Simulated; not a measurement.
# Cd2Yb4Se8, PBE: a self-consistent calculation at fixed positions

Program: an electronic-structure code (development build), plane waves with its own PAW datasets. The cell is disordered. It was generated, and needn't be a real material.

## Input

Lengths are in Å, energies in eV and positions fractional. Keys for the starting density, mixing and convergence are left out.

```yaml
crystal:
  lattice:
    - [6.197797, -0.1606, 0.472799]
    - [-1.304628, 7.88885, 0.933419]
    - [0.492146, 0.691716, 8.112484]
  atoms:
    - { symbol: Cd, position: [0.914275, 0.920514, 0.665341] }
    - { symbol: Cd, position: [0.77457, 0.261834, 0.592145] }
    - { symbol: Yb, position: [0.119506, 0.727368, 0.985112] }
    - { symbol: Yb, position: [0.832536, 0.033673, 0.263984] }
    - { symbol: Yb, position: [0.469389, 0.550501, 0.650118] }
    - { symbol: Yb, position: [0.557884, 0.623862, 0.197911] }
    - { symbol: Se, position: [0.23379, 0.157548, 0.79376] }
    - { symbol: Se, position: [0.244908, 0.900743, 0.390053] }
    - { symbol: Se, position: [0.673346, 0.375951, 0.955876] }
    - { symbol: Se, position: [0.433493, 0.046433, 0.061105] }
    - { symbol: Se, position: [0.418986, 0.234471, 0.399829] }
    - { symbol: Se, position: [0.20857, 0.34679, 0.048145] }
    - { symbol: Se, position: [0.45693, 0.939601, 0.656735] }
    - { symbol: Se, position: [0.970436, 0.573195, 0.681354] }
kpoints:
  mp_grid: { grid: [3, 3, 3], shift: [0.5, 0.5, 0.5] }
magnetization:
  spin_polarized: false
scf:
  occupations: { method: fermi_dirac }
  lower_state_search: "off"
hamiltonian:
  pseudopotentials: { kind: paw }
  xc: pbe
basis:
  ecutwfc: 420
```

## Result

- Free energy: -115446.0192 eV per cell, -8246.1442 eV per atom (its zero depends on the PAW datasets)
- Energy extrapolated to zero smearing: -115445.7678 eV per cell
- Valence electrons: 264
- k-points at the start of the run: 14
- Spin: not polarised

Electrons near each atom are the smooth valence density's integral over a sphere (radii in Å: Cd 1.40, Yb 1.40, Se 1.40). The spheres may overlap, only waves up to 11 Å⁻¹ are summed, and the values aren't ionic charges.

| Atom | Electrons |
|---|---|
| Cd 1 | 18.67 |
| Cd 2 | 18.62 |
| Yb 3 | 21.97 |
| Yb 4 | 21.91 |
| Yb 5 | 21.94 |
| Yb 6 | 21.94 |
| Se 7 | 14.85 |
| Se 8 | 14.87 |
| Se 9 | 14.86 |
| Se 10 | 14.90 |
| Se 11 | 14.87 |
| Se 12 | 14.87 |
| Se 13 | 14.95 |
| Se 14 | 14.93 |

Long-wave Fourier components of the smooth valence density, as its integral over the cell times exp(-iG·r), in electrons:

| h k l | d, Å | Re | Im |
|---|---|---|---|
| 0 0 1 | 7.890 | -2.30 | 19.3 |
| 0 1 0 | 7.731 | 14.0 | -3.41 |
| 0 1 1 | 6.244 | -19.0 | -12.8 |
| 1 0 0 | 6.026 | -23.0 | -9.55 |
| 1 -1 0 | 5.322 | 6.66 | -22.2 |
| 1 0 1 | 5.247 | 11.1 | -3.67 |
| 0 1 -1 | 5.004 | -19.2 | 20.4 |
| 1 0 -1 | 4.433 | 2.85 | -39.1 |
| 1 -1 1 | 4.418 | 15.7 | -22.5 |
| 1 -1 -1 | 4.407 | -22.3 | 3.18 |
| 1 1 0 | 4.334 | 29.9 | 7.33 |
| 1 1 1 | 4.269 | -18.7 | -1.71 |
| 0 0 2 | 3.945 | -9.50 | -49.9 |
| 0 1 2 | 3.872 | 0.74 | 2.84 |

This state isn't known to be the ground state.
